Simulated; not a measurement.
# F6CdTi, r2SCAN +U: a self-consistent calculation at fixed positions

Program: an electronic-structure code (development build), plane waves with its own PAW datasets. The cell is strained, with displaced atoms. It was generated, and needn't be a real material.

## Input

Lengths are in Å, energies in eV and positions fractional. Keys for the starting density, mixing and convergence are left out.

```yaml
crystal:
  lattice:
    - [5.239857, 0.032733, 0.025167]
    - [-2.591581, 4.559785, -0.043775]
    - [-2.58827, 1.477235, 4.565059]
  atoms:
    - { symbol: F, position: [0.356565, 0.992562, 0.169544] }
    - { symbol: F, position: [0.07332, 0.21807, 0.24802] }
    - { symbol: F, position: [0.802465, 0.670932, 0.23257] }
    - { symbol: F, position: [0.613002, 0.05959, 0.802806] }
    - { symbol: F, position: [0.948009, 0.80094, 0.762914] }
    - { symbol: F, position: [0.251252, 0.410819, 0.799999] }
    - { symbol: Cd, position: [0.001415, 0.994532, 0.992189] }
    - { symbol: Ti, position: [0.508604, 0.470974, 0.519017] }
kpoints:
  mp_grid: { grid: [4, 4, 4], shift: [0.5, 0.5, 0.0] }
magnetization:
  spin_polarized: true
scf:
  occupations: { method: fermi_dirac, width: 0.1154 }
hamiltonian:
  pseudopotentials: { kind: paw }
  xc: r2scan
  hubbard:
    projectors: all-electron-ortho-atomic
    sites: [{ species: Ti, l: d, u_eff: 2.06 }]
basis:
  ecutwfc: 500
```

## Result

- Free energy: -15625.8345 eV per cell, -1953.2293 eV per atom (its zero depends on the PAW datasets)
- Energy extrapolated to zero smearing: -15625.8206 eV per cell
- Valence electrons: 74
- k-points at the start of the run: 32
- Spin: collinear
- Total spin moment of the cell: about 0.0 μB

Electrons near each atom are the smooth valence density's integral over a sphere (radii in Å: F 0.96, Cd 1.40, Ti 1.40). The spheres may overlap, only waves up to 11 Å⁻¹ are summed, and the values aren't ionic charges. The spin moments are the program's own, from other spheres that don't overlap.

| Atom | Electrons | Spin moment, μB |
|---|---|---|
| F 1 | 6.93 | -0.24 |
| F 2 | 6.73 | -0.06 |
| F 3 | 6.85 | -0.06 |
| F 4 | 6.75 | -0.09 |
| F 5 | 6.83 | -0.07 |
| F 6 | 6.73 | -0.08 |
| Cd 7 | 21.14 | -0.35 |
| Ti 8 | 10.13 | 0.82 |

Eigenvalues of the Hubbard occupation matrices (spin up; spin down):

- Ti 8 3d: 0.07 0.07 0.14 0.19 0.98; 0.04 0.06 0.06 0.12 0.15

Long-wave Fourier components of the smooth valence density, as the integral over the cell of the density times exp(-iG·r), in electrons:

| h k l | d, Å | Re | Im |
|---|---|---|---|
| 0 0 1 | 4.588 | 15.9 | 2.07 |
| 0 1 0 | 4.360 | 14.4 | -1.09 |
| 1 0 0 | 4.341 | 12.3 | -1.64 |
| 1 -1 -1 | 4.277 | 11.0 | 1.88 |
| 1 -1 0 | 3.806 | 28.1 | -4.55 |
| 1 0 -1 | 3.805 | 21.6 | 0.33 |
| 0 1 1 | 3.786 | 25.1 | -0.10 |
| 0 1 -1 | 2.768 | 22.4 | 2.36 |
| 1 0 1 | 2.751 | 16.0 | -4.87 |
| 1 -1 -2 | 2.718 | 19.4 | -2.03 |
| 1 1 0 | 2.651 | 4.24 | 5.23 |
| 1 -2 -1 | 2.622 | 6.72 | -5.58 |
| 2 -1 -1 | 2.620 | 2.80 | -4.46 |
| 1 -1 1 | 2.367 | -0.22 | -0.86 |

A later search on this cell and these settings reached a state 1.1 meV per atom lower, so the state above isn't the ground state.
